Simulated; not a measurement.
# Sn2Mn2Co4, PBE with spin-orbit coupling: a self-consistent calculation at fixed positions

Program: an electronic-structure code (development build), plane waves with its own PAW datasets. The cell is strained, with displaced atoms. It was generated, and needn't be a real material.

## Input

Lengths are in Å, energies in eV and positions fractional. Keys for the starting density, mixing and convergence are left out.

```yaml
crystal:
  lattice:
    - [-2.957543, 5.813324, 2.952751]
    - [2.98428, -0.028163, 3.035813]
    - [2.958278, 2.90811, -0.002161]
  atoms:
    - { symbol: Sn, position: [0.263537, 0.77436, 0.438591] }
    - { symbol: Sn, position: [0.76095, 0.233367, 0.555549] }
    - { symbol: Mn, position: [0.987403, 0.013811, 0.037669] }
    - { symbol: Mn, position: [0.526483, 0.480791, 0.043249] }
    - { symbol: Co, position: [0.158551, 0.413558, 0.169537] }
    - { symbol: Co, position: [0.589639, 0.87101, 0.247788] }
    - { symbol: Co, position: [0.350247, 0.13104, 0.754964] }
    - { symbol: Co, position: [0.839658, 0.584847, 0.786192] }
kpoints:
  mp_grid: { grid: [3, 5, 5], shift: [0.5, 0.0, 0.0] }
magnetization:
  noncollinear: true
  spin_orbit: true
scf:
  occupations: { method: fermi_dirac }
hamiltonian:
  pseudopotentials: { kind: paw_fr }
  xc: pbe
basis:
  ecutwfc: 420
```

## Result

- Free energy: -40352.3980 eV per cell, -5044.0497 eV per atom (its zero depends on the PAW datasets)
- Energy extrapolated to zero smearing: -40352.1050 eV per cell
- Valence electrons: 126
- k-points at the start of the run: 38
- Spin: spinor wavefunctions, with every site's spin moment under 0.01 μB

Electrons near each atom are the smooth valence density's integral over a sphere (radii in Å: Sn 1.40, Mn 1.40, Co 1.39). The spheres may overlap, only waves up to 11 Å⁻¹ are summed, and the values aren't ionic charges.

| Atom | Electrons |
|---|---|
| Sn 1 | 12.91 |
| Sn 2 | 12.68 |
| Mn 3 | 14.60 |
| Mn 4 | 14.96 |
| Co 5 | 16.91 |
| Co 6 | 17.24 |
| Co 7 | 17.01 |
| Co 8 | 17.20 |

Long-wave Fourier components of the smooth valence density, as the integral over the cell of the density times exp(-iG·r), in electrons:

| h k l | d, Å | Re | Im |
|---|---|---|---|
| 1 0 0 | 6.792 | -5.74 | -0.89 |
| 0 1 0 | 3.649 | -2.31 | -2.70 |
| 0 1 1 | 3.579 | 3.08 | -5.39 |
| 1 0 1 | 3.537 | -3.73 | 4.38 |
| 1 -1 0 | 3.459 | 2.94 | -0.37 |
| 0 0 1 | 3.420 | 15.0 | -4.64 |
| 1 1 1 | 3.416 | 4.23 | -4.77 |
| 2 0 0 | 3.396 | -5.81 | 1.40 |
| 1 1 0 | 3.016 | -10.5 | -7.10 |
| 1 -1 -1 | 2.964 | -12.6 | 0.98 |
| 2 0 1 | 2.914 | -14.3 | -21.5 |
| 1 0 -1 | 2.728 | 11.9 | -4.96 |
| 2 -1 0 | 2.718 | 3.72 | 0.84 |
| 2 1 1 | 2.705 | 5.05 | 1.53 |

A later search on this cell and these settings reached a state 225 meV per atom lower, so the state above isn't the ground state.
